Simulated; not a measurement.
# Na2B2F8, a composed functional: a self-consistent calculation at fixed positions

Program: an electronic-structure code (development build), plane waves with its own PAW datasets. The cell is strained, with displaced atoms. It was generated, and needn't be a real material.

## Input

Lengths are in Å, energies in eV and positions fractional. Keys for the starting density, mixing and convergence are left out.

```yaml
crystal:
  lattice:
    - [3.442772, 3.047053, 0.10778]
    - [3.438527, -3.042419, 0.013511]
    - [-0.120489, -0.102243, -6.635281]
  atoms:
    - { symbol: Na, position: [0.65447, 0.346949, 0.752778] }
    - { symbol: Na, position: [0.344544, 0.653877, 0.245949] }
    - { symbol: B, position: [0.164786, 0.83887, 0.754173] }
    - { symbol: B, position: [0.837693, 0.159587, 0.253135] }
    - { symbol: F, position: [0.2914, 0.705424, 0.916718] }
    - { symbol: F, position: [0.710727, 0.290332, 0.41274] }
    - { symbol: F, position: [0.710802, 0.289856, 0.080979] }
    - { symbol: F, position: [0.29468, 0.70367, 0.579237] }
    - { symbol: F, position: [0.195388, 0.134786, 0.753652] }
    - { symbol: F, position: [0.804704, 0.866388, 0.250899] }
    - { symbol: F, position: [0.132237, 0.201187, 0.248791] }
    - { symbol: F, position: [0.867446, 0.801283, 0.751702] }
kpoints:
  mp_grid: { grid: [4, 4, 3], shift: [0.0, 0.0, 0.0] }
magnetization:
  spin_polarized: false
scf:
  occupations: { method: tetrahedron }
  lower_state_search: "off"
hamiltonian:
  pseudopotentials: { kind: paw }
  xc: { exchange: rpbe, correlation: pbe }
basis:
  ecutwfc: 420
```

## Result

- Free energy: -9788.2441 eV per cell, -815.6870 eV per atom (its zero depends on the PAW datasets)
- Valence electrons: 80
- k-points at the start of the run: 26
- Spin: not polarised

Electrons near each atom are the smooth valence density's integral over a sphere (radii in Å: Na 1.40, B 1.15, F 0.96). The spheres may overlap, only waves up to 11 Å⁻¹ are summed, and the values aren't ionic charges.

| Atom | Electrons |
|---|---|
| Na 1 | 8.31 |
| Na 2 | 8.32 |
| B 3 | 6.50 |
| B 4 | 6.81 |
| F 5 | 6.93 |
| F 6 | 6.91 |
| F 7 | 6.90 |
| F 8 | 6.85 |
| F 9 | 6.87 |
| F 10 | 6.88 |
| F 11 | 6.87 |
| F 12 | 6.86 |

Long-wave Fourier components of the smooth valence density, as its integral over the cell times exp(-iG·r), in electrons:

| h k l | d, Å | Re | Im |
|---|---|---|---|
| 0 0 1 | 6.630 | 0.64 | -0.22 |
| 1 0 0 | 4.560 | -0.32 | 0.05 |
| 0 1 0 | 4.557 | -1.10 | -0.15 |
| 1 0 -1 | 3.842 | -4.68 | 0.10 |
| 0 1 -1 | 3.756 | 4.69 | -0.08 |
| 0 1 1 | 3.755 | -4.69 | -0.35 |
| 1 0 1 | 3.677 | 4.59 | -0.23 |
| 1 1 0 | 3.439 | 28.5 | 0.18 |
| 0 0 2 | 3.315 | -27.6 | 0.73 |
| 1 1 -1 | 3.098 | 0.11 | 0.08 |
| 1 -1 0 | 3.044 | -4.57 | 0.66 |
| 1 1 1 | 3.009 | 0.40 | -0.21 |
| 1 -1 -1 | 2.799 | -16.9 | -0.66 |
| 1 0 -2 | 2.743 | -6.59 | -0.50 |

This state isn't known to be the ground state.
